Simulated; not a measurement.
# Ta2Ga2C8, a composed functional: a self-consistent calculation at fixed positions

Program: an electronic-structure code (development build), plane waves with its own PAW datasets. The cell is disordered. It was generated, and needn't be a real material.

## Input

Lengths are in Å, energies in eV and positions fractional. Keys for the starting density, mixing and convergence are left out.

```yaml
crystal:
  lattice:
    - [6.430047, 1.468129, -0.120127]
    - [1.155656, 5.697515, -0.520069]
    - [-0.473659, -0.060928, 4.331203]
  atoms:
    - { symbol: Ta, position: [0.030957, 0.666938, 0.874057] }
    - { symbol: Ta, position: [0.391648, 0.398056, 0.382166] }
    - { symbol: Ga, position: [0.973363, 0.14102, 0.174907] }
    - { symbol: Ga, position: [0.533036, 0.680978, 0.822633] }
    - { symbol: C, position: [0.859787, 0.530304, 0.372229] }
    - { symbol: C, position: [0.634656, 0.290494, 0.925776] }
    - { symbol: C, position: [0.77367, 0.888991, 0.43188] }
    - { symbol: C, position: [0.246487, 0.142277, 0.855891] }
    - { symbol: C, position: [0.905048, 0.306864, 0.713903] }
    - { symbol: C, position: [0.521425, 0.973697, 0.14848] }
    - { symbol: C, position: [0.548012, 0.033267, 0.727403] }
    - { symbol: C, position: [0.24805, 0.878489, 0.475009] }
kpoints:
  mp_grid: { grid: [3, 4, 4], shift: [0.0, 0.0, 0.5] }
magnetization:
  spin_polarized: false
scf:
  occupations: { method: fermi_dirac }
  lower_state_search: "off"
hamiltonian:
  pseudopotentials: { kind: paw }
  xc: { exchange: pbe, correlation: lda }
basis:
  ecutwfc: 420
```

## Result

- Free energy: -29688.9777 eV per cell, -2474.0815 eV per atom (its zero depends on the PAW datasets)
- Energy extrapolated to zero smearing: -29688.8810 eV per cell
- Valence electrons: 84
- k-points at the start of the run: 24
- Spin: not polarised

Electrons near each atom are the smooth valence density's integral over a sphere (radii in Å: Ta 1.40, Ga 1.40, C 1.06). The spheres may overlap, only waves up to 11 Å⁻¹ are summed, and the values aren't ionic charges.

| Atom | Electrons |
|---|---|
| Ta 1 | 10.84 |
| Ta 2 | 10.87 |
| Ga 3 | 12.15 |
| Ga 4 | 12.28 |
| C 5 | 3.46 |
| C 6 | 3.52 |
| C 7 | 3.44 |
| C 8 | 3.36 |
| C 9 | 3.40 |
| C 10 | 3.57 |
| C 11 | 3.59 |
| C 12 | 3.37 |

Long-wave Fourier components of the smooth valence density, as its integral over the cell times exp(-iG·r), in electrons:

| h k l | d, Å | Re | Im |
|---|---|---|---|
| 1 0 0 | 5.990 | -1.03 | 0.73 |
| 0 1 0 | 5.302 | -2.47 | 0.22 |
| 1 1 0 | 5.123 | 3.37 | -3.22 |
| 0 0 1 | 4.309 | 6.54 | 3.66 |
| 1 0 -1 | 3.646 | 6.28 | 11.1 |
| 1 1 -1 | 3.569 | -2.52 | -0.26 |
| 0 1 -1 | 3.481 | 17.5 | 8.45 |
| 1 0 1 | 3.366 | 3.56 | -5.39 |
| 1 -1 0 | 3.356 | 5.30 | 7.26 |
| 0 1 1 | 3.222 | -11.8 | -4.70 |
| 2 1 0 | 3.221 | 8.00 | -0.94 |
| 1 1 1 | 3.080 | 5.21 | -11.3 |
| 2 0 0 | 2.995 | 21.7 | 3.98 |
| 1 2 0 | 2.893 | -0.43 | -12.7 |

This state isn't known to be the ground state.
